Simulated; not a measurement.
# La4Rh2O8, r2SCAN: a self-consistent calculation at fixed positions

Program: an electronic-structure code (development build), plane waves with its own PAW datasets. The cell is a known structure type with other elements put in, then strained and with its atoms displaced. It was generated, and needn't be a real material.

## Input

Lengths are in Å, energies in eV and positions fractional. Keys for the starting density, mixing and convergence are left out.

```yaml
crystal:
  lattice:
    - [-5.603972, -0.186772, -0.014215]
    - [-0.187965, -5.686555, -0.026388]
    - [2.818331, 0.123537, 6.348338]
  atoms:
    - { symbol: La, position: [0.373103, 0.990032, 0.732679] }
    - { symbol: La, position: [0.883741, 0.506265, 0.708101] }
    - { symbol: La, position: [0.632769, 0.98283, 0.259665] }
    - { symbol: La, position: [0.139983, 0.479496, 0.287255] }
    - { symbol: Rh, position: [0.001015, 0.022381, 0.002344] }
    - { symbol: Rh, position: [0.512656, 0.502876, 0.002335] }
    - { symbol: O, position: [0.710144, 0.757495, 0.970803] }
    - { symbol: O, position: [0.758651, 0.256329, 0.014474] }
    - { symbol: O, position: [0.267358, 0.256171, 0.041319] }
    - { symbol: O, position: [0.264378, 0.771337, 0.96662] }
    - { symbol: O, position: [0.17349, 0.976872, 0.354789] }
    - { symbol: O, position: [0.669241, 0.556487, 0.358351] }
    - { symbol: O, position: [0.823466, 0.039474, 0.642663] }
    - { symbol: O, position: [0.330553, 0.450963, 0.645871] }
kpoints:
  mp_grid: { grid: [4, 3, 3], shift: [0.5, 0.0, 0.5] }
magnetization:
  spin_polarized: false
scf:
  occupations: { method: fermi_dirac, width: 0.0112 }
  lower_state_search: "off"
hamiltonian:
  pseudopotentials: { kind: paw }
  xc: r2scan
basis:
  ecutwfc: 500
```

## Result

- Free energy: -42452.2186 eV per cell, -3032.3013 eV per atom (its zero depends on the PAW datasets)
- Energy extrapolated to zero smearing: -42452.2163 eV per cell
- Valence electrons: 126
- k-points at the start of the run: 18
- Spin: not polarised

Electrons near each atom are the smooth valence density's integral over a sphere (radii in Å: La 1.40, Rh 1.40, O 0.95). The spheres may overlap, only waves up to 11 Å⁻¹ are summed, and the values aren't ionic charges.

| Atom | Electrons |
|---|---|
| La 1 | 8.26 |
| La 2 | 8.17 |
| La 3 | 8.21 |
| La 4 | 8.21 |
| Rh 5 | 16.76 |
| Rh 6 | 16.96 |
| O 7 | 5.78 |
| O 8 | 5.89 |
| O 9 | 5.77 |
| O 10 | 5.81 |
| O 11 | 5.61 |
| O 12 | 5.67 |
| O 13 | 5.60 |
| O 14 | 5.65 |

Long-wave Fourier components of the smooth valence density, as its integral over the cell times exp(-iG·r), in electrons:

| h k l | d, Å | Re | Im |
|---|---|---|---|
| 0 0 1 | 6.341 | 33.0 | -0.25 |
| 0 1 0 | 5.677 | 0.95 | -1.52 |
| 1 0 -1 | 5.128 | -3.08 | 1.02 |
| 1 0 0 | 5.110 | -2.42 | 0.36 |
| 0 1 -1 | 4.249 | 2.48 | -1.43 |
| 0 1 1 | 4.210 | 1.88 | -1.42 |
| 1 1 -1 | 3.933 | 21.4 | -5.89 |
| 1 1 0 | 3.910 | 16.7 | -5.57 |
| 1 -1 0 | 3.695 | 20.6 | 3.79 |
| 1 -1 -1 | 3.689 | 17.3 | 5.40 |
| 1 0 -2 | 3.380 | -2.04 | 2.55 |
| 1 0 1 | 3.365 | -3.16 | 0.95 |
| 0 0 2 | 3.171 | 18.9 | -0.89 |
| 1 1 -2 | 2.967 | 17.3 | -5.06 |

This state isn't known to be the ground state.
